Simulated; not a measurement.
# Sb2Ni2O6, r2SCAN: a self-consistent calculation at fixed positions

Program: an electronic-structure code (development build), plane waves with its own PAW datasets. The cell is a known structure type with other elements put in, at an estimated volume. It was generated, and needn't be a real material.

## Input

Lengths are in Å, energies in eV and positions fractional. Keys for the starting density, mixing and convergence are left out.

```yaml
crystal:
  lattice:
    - [7.57221978, 0.0, 0.0]
    - [0.0, 3.78610989, 0.0]
    - [0.0, 0.0, 3.78610989]
  atoms:
    - { symbol: Sb, position: [0.0, 0.0, 0.0], spin: 0.0 }
    - { symbol: Sb, position: [0.5, 0.0, 0.0], spin: 0.0 }
    - { symbol: Ni, position: [0.25, 0.5, 0.5], spin: 2.0 }
    - { symbol: Ni, position: [0.75, 0.5, 0.5], spin: 2.0 }
    - { symbol: O, position: [0.0, 0.5, 0.5], spin: 0.0 }
    - { symbol: O, position: [0.5, 0.5, 0.5], spin: 0.0 }
    - { symbol: O, position: [0.25, 0.0, 0.5], spin: 0.0 }
    - { symbol: O, position: [0.75, 0.0, 0.5], spin: 0.0 }
    - { symbol: O, position: [0.25, 0.5, 0.0], spin: 0.0 }
    - { symbol: O, position: [0.75, 0.5, 0.0], spin: 0.0 }
kpoints:
  mp_grid: { grid: [3, 5, 5], shift: [0.5, 0.0, 0.0] }
magnetization:
  spin_polarized: true
scf:
  occupations: { method: methfessel_paxton, width: 0.288 }
hamiltonian:
  pseudopotentials: { kind: paw }
  xc: r2scan
basis:
  ecutwfc: 500
```

## Result

- Free energy: -28092.6194 eV per cell, -2809.2619 eV per atom (its zero depends on the PAW datasets)
- Energy extrapolated to zero smearing: -28092.6172 eV per cell
- Valence electrons: 102
- k-points at the start of the run: 12
- Spin: collinear
- Total spin moment of the cell: about 2.0 μB

Electrons near each atom are the smooth valence density's integral over a sphere (radii in Å: Sb 1.40, Ni 1.38, O 0.95). The spheres may overlap, only waves up to 11 Å⁻¹ are summed, and the values aren't ionic charges. The spin moments are the program's own, from other spheres that don't overlap.

| Atom | Electrons | Spin moment, μB |
|---|---|---|
| Sb 1 | 12.52 | 0.00 |
| Sb 2 | 12.52 | 0.00 |
| Ni 3 | 18.84 | 0.99 |
| Ni 4 | 18.84 | 0.99 |
| O 5 | 5.67 | -0.02 |
| O 6 | 5.67 | -0.02 |
| O 7 | 5.67 | 0.00 |
| O 8 | 5.67 | 0.00 |
| O 9 | 5.67 | 0.00 |
| O 10 | 5.67 | 0.00 |

Long-wave Fourier components of the smooth valence density, as its integral over the cell times exp(-iG·r), in electrons:

| h k l | d, Å | Re | Im |
|---|---|---|---|
| 0 0 1 | 3.786 | -19.0 | 0.00 |
| 0 1 0 | 3.786 | -19.0 | 0.00 |
| 2 0 0 | 3.786 | -19.0 | 0.00 |
| 0 1 1 | 2.677 | 32.8 | 0.00 |
| 0 1 -1 | 2.677 | 32.8 | 0.00 |
| 2 0 1 | 2.677 | 32.8 | 0.00 |
| 2 0 -1 | 2.677 | 32.8 | 0.00 |
| 2 1 0 | 2.677 | 32.8 | 0.00 |
| 2 -1 0 | 2.677 | 32.8 | 0.00 |
| 2 1 1 | 2.186 | 11.0 | 0.00 |
| 2 1 -1 | 2.186 | 11.0 | 0.00 |
| 2 -1 1 | 2.186 | 11.0 | 0.00 |
| 2 -1 -1 | 2.186 | 11.0 | 0.00 |
| 0 0 2 | 1.893 | 47.6 | 0.00 |

This state isn't known to be the ground state.
